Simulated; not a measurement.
# Ge4Ba4Ga4H4In6Br6, r2SCAN: a self-consistent calculation at fixed positions

Program: an electronic-structure code (development build), plane waves with its own PAW datasets. The cell is a stack of two films. It was generated, and needn't be a real material.

## Input

Lengths are in Å, energies in eV and positions fractional. Keys for the starting density, mixing and convergence are left out.

```yaml
crystal:
  lattice:
    - [6.690528, -0.032967, -0.122596]
    - [1.474271, -4.244901, -0.012037]
    - [-0.494939, -0.094757, 25.350118]
  atoms:
    - { symbol: Ge, position: [0.684787, 0.499587, 0.045182] }
    - { symbol: Ge, position: [0.027478, 0.805805, 0.159326] }
    - { symbol: Ge, position: [0.371669, 0.136692, 0.27174] }
    - { symbol: Ge, position: [0.710524, 0.462232, 0.385464] }
    - { symbol: Ba, position: [0.209826, 0.225844, 0.07082] }
    - { symbol: Ba, position: [0.54746, 0.555821, 0.185235] }
    - { symbol: Ba, position: [0.888004, 0.876407, 0.296451] }
    - { symbol: Ba, position: [0.233055, 0.20292, 0.408907] }
    - { symbol: Ga, position: [0.736686, 0.933294, 0.094728] }
    - { symbol: Ga, position: [0.077791, 0.281735, 0.204715] }
    - { symbol: Ga, position: [0.418425, 0.603938, 0.322758] }
    - { symbol: Ga, position: [0.766223, 0.932487, 0.434106] }
    - { symbol: H, position: [0.170628, 0.738867, 0.0171] }
    - { symbol: H, position: [0.513137, 0.071119, 0.131465] }
    - { symbol: H, position: [0.868395, 0.388278, 0.245339] }
    - { symbol: H, position: [0.20202, 0.722035, 0.359384] }
    - { symbol: In, position: [0.811003, 0.268853, 0.588859] }
    - { symbol: In, position: [0.816726, 0.271585, 0.763408] }
    - { symbol: In, position: [0.81905, 0.264763, 0.93867] }
    - { symbol: In, position: [0.356741, 0.508496, 0.502842] }
    - { symbol: In, position: [0.356275, 0.508493, 0.675501] }
    - { symbol: In, position: [0.353736, 0.509245, 0.851527] }
    - { symbol: Br, position: [0.26381, 0.054664, 0.585877] }
    - { symbol: Br, position: [0.262554, 0.051617, 0.765335] }
    - { symbol: Br, position: [0.262646, 0.052439, 0.940071] }
    - { symbol: Br, position: [0.90558, 0.737311, 0.500912] }
    - { symbol: Br, position: [0.897037, 0.737899, 0.677725] }
    - { symbol: Br, position: [0.907613, 0.728449, 0.851443] }
kpoints:
  mp_grid: { grid: [3, 4, 1], shift: [0.5, 0.5, 0.0] }
magnetization:
  spin_polarized: false
scf:
  occupations: { method: gaussian, width: 0.2314 }
  lower_state_search: "off"
hamiltonian:
  pseudopotentials: { kind: paw }
  xc: r2scan
basis:
  ecutwfc: 500
```

## Result

- Free energy: -106733.2875 eV per cell, -3811.9031 eV per atom (its zero depends on the PAW datasets)
- Energy extrapolated to zero smearing: -106733.1754 eV per cell
- Valence electrons: 272
- k-points at the start of the run: 6
- Spin: not polarised

Electrons near each atom are the smooth valence density's integral over a sphere (radii in Å: Ge 1.40, Ba 1.40, Ga 1.40, H 0.66, In 1.40, Br 1.40). The spheres may overlap, only waves up to 11 Å⁻¹ are summed, and the values aren't ionic charges.

| Atom | Electrons |
|---|---|
| Ge 1 | 12.79 |
| Ge 2 | 13.08 |
| Ge 3 | 13.04 |
| Ge 4 | 13.03 |
| Ba 5 | 7.37 |
| Ba 6 | 7.39 |
| Ba 7 | 7.39 |
| Ba 8 | 7.43 |
| Ga 9 | 12.19 |
| Ga 10 | 12.23 |
| Ga 11 | 12.26 |
| Ga 12 | 12.60 |
| H 13 | 0.58 |
| H 14 | 0.70 |
| H 15 | 0.70 |
| H 16 | 0.70 |
| In 17 | 11.28 |
| In 18 | 11.27 |
| In 19 | 11.26 |
| In 20 | 11.39 |
| In 21 | 11.25 |
| In 22 | 11.27 |
| Br 23 | 6.08 |
| Br 24 | 6.09 |
| Br 25 | 6.07 |
| Br 26 | 6.53 |
| Br 27 | 6.08 |
| Br 28 | 6.09 |

Long-wave Fourier components of the smooth valence density, as its integral over the cell times exp(-iG·r), in electrons:

| h k l | d, Å | Re | Im |
|---|---|---|---|
| 0 0 1 | 25.336 | -5.47 | -34.2 |
| 0 0 2 | 12.668 | -9.75 | -0.34 |
| 0 0 3 | 8.445 | -5.92 | -11.8 |
| 0 0 4 | 6.334 | -11.3 | -0.46 |
| 1 0 0 | 6.306 | 2.78 | 12.9 |
| 1 0 -1 | 6.175 | 9.22 | 1.56 |
| 1 0 1 | 6.065 | 12.0 | 10.2 |
| 1 0 -2 | 5.733 | -2.54 | 43.3 |
| 1 0 2 | 5.561 | -1.29 | 9.69 |
| 1 0 -3 | 5.148 | -54.8 | 5.73 |
| 0 0 5 | 5.067 | -3.88 | -5.51 |
| 1 0 3 | 4.963 | 9.30 | 12.5 |
| 1 0 -4 | 4.557 | -3.38 | -37.0 |
| 1 0 4 | 4.386 | -0.58 | 11.1 |

This state isn't known to be the ground state.
